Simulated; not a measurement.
# GaMn3N, r2SCAN: a self-consistent calculation at fixed positions

Program: an electronic-structure code (development build), plane waves with its own PAW datasets. The cell is strained, with displaced atoms. It was generated, and needn't be a real material.

## Input

Lengths are in Å, energies in eV and positions fractional. Keys for the starting density, mixing and convergence are left out.

```yaml
crystal:
  lattice:
    - [3.780165, -0.024375, 0.045171]
    - [-0.024375, 3.886572, -0.160642]
    - [0.045171, -0.160642, 3.852956]
  atoms:
    - { symbol: Ga, position: [0.006818, 0.98816, 0.941346] }
    - { symbol: Mn, position: [0.012364, 0.469253, 0.492083] }
    - { symbol: Mn, position: [0.509473, 0.956998, 0.475538] }
    - { symbol: Mn, position: [0.516883, 0.51144, 0.000259] }
    - { symbol: "N", position: [0.431449, 0.559352, 0.497528] }
kpoints:
  mp_grid: { grid: [5, 5, 5], shift: [0.0, 0.0, 0.5] }
magnetization:
  spin_polarized: false
scf:
  occupations: { method: fermi_dirac }
  lower_state_search: "off"
hamiltonian:
  pseudopotentials: { kind: paw }
  xc: r2scan
basis:
  ecutwfc: 500
```

## Result

- Free energy: -15884.8595 eV per cell, -3176.9719 eV per atom (its zero depends on the PAW datasets)
- Energy extrapolated to zero smearing: -15884.7417 eV per cell
- Valence electrons: 63
- k-points at the start of the run: 63
- Spin: not polarised

Electrons near each atom are the smooth valence density's integral over a sphere (radii in Å: Ga 1.40, Mn 1.40, N 1.02). The spheres may overlap, only waves up to 11 Å⁻¹ are summed, and the values aren't ionic charges.

| Atom | Electrons |
|---|---|
| Ga 1 | 12.27 |
| Mn 2 | 15.65 |
| Mn 3 | 15.76 |
| Mn 4 | 15.09 |
| N 5 | 5.72 |

Long-wave Fourier components of the smooth valence density, as the integral over the cell of the density times exp(-iG·r), in electrons:

| h k l | d, Å | Re | Im |
|---|---|---|---|
| 0 1 0 | 3.876 | -5.42 | 3.96 |
| 0 0 1 | 3.842 | -5.97 | 1.20 |
| 1 0 0 | 3.779 | -5.00 | -1.00 |
| 0 1 -1 | 2.849 | 1.25 | -2.85 |
| 1 0 1 | 2.726 | 1.10 | 6.41 |
| 1 -1 0 | 2.721 | 1.71 | 6.79 |
| 1 1 0 | 2.691 | 1.93 | -4.46 |
| 1 0 -1 | 2.664 | 0.76 | -1.95 |
| 0 1 1 | 2.623 | 1.41 | 1.58 |
| 1 -1 1 | 2.303 | 31.0 | -3.75 |
| 1 1 -1 | 2.248 | 29.5 | -3.03 |
| 1 1 1 | 2.163 | 27.8 | 5.43 |
| 1 -1 -1 | 2.147 | 27.5 | -11.7 |
| 0 2 0 | 1.938 | 28.2 | 5.09 |

This state isn't known to be the ground state. Spin polarisation was switched off, and a magnetic state may lie much lower.
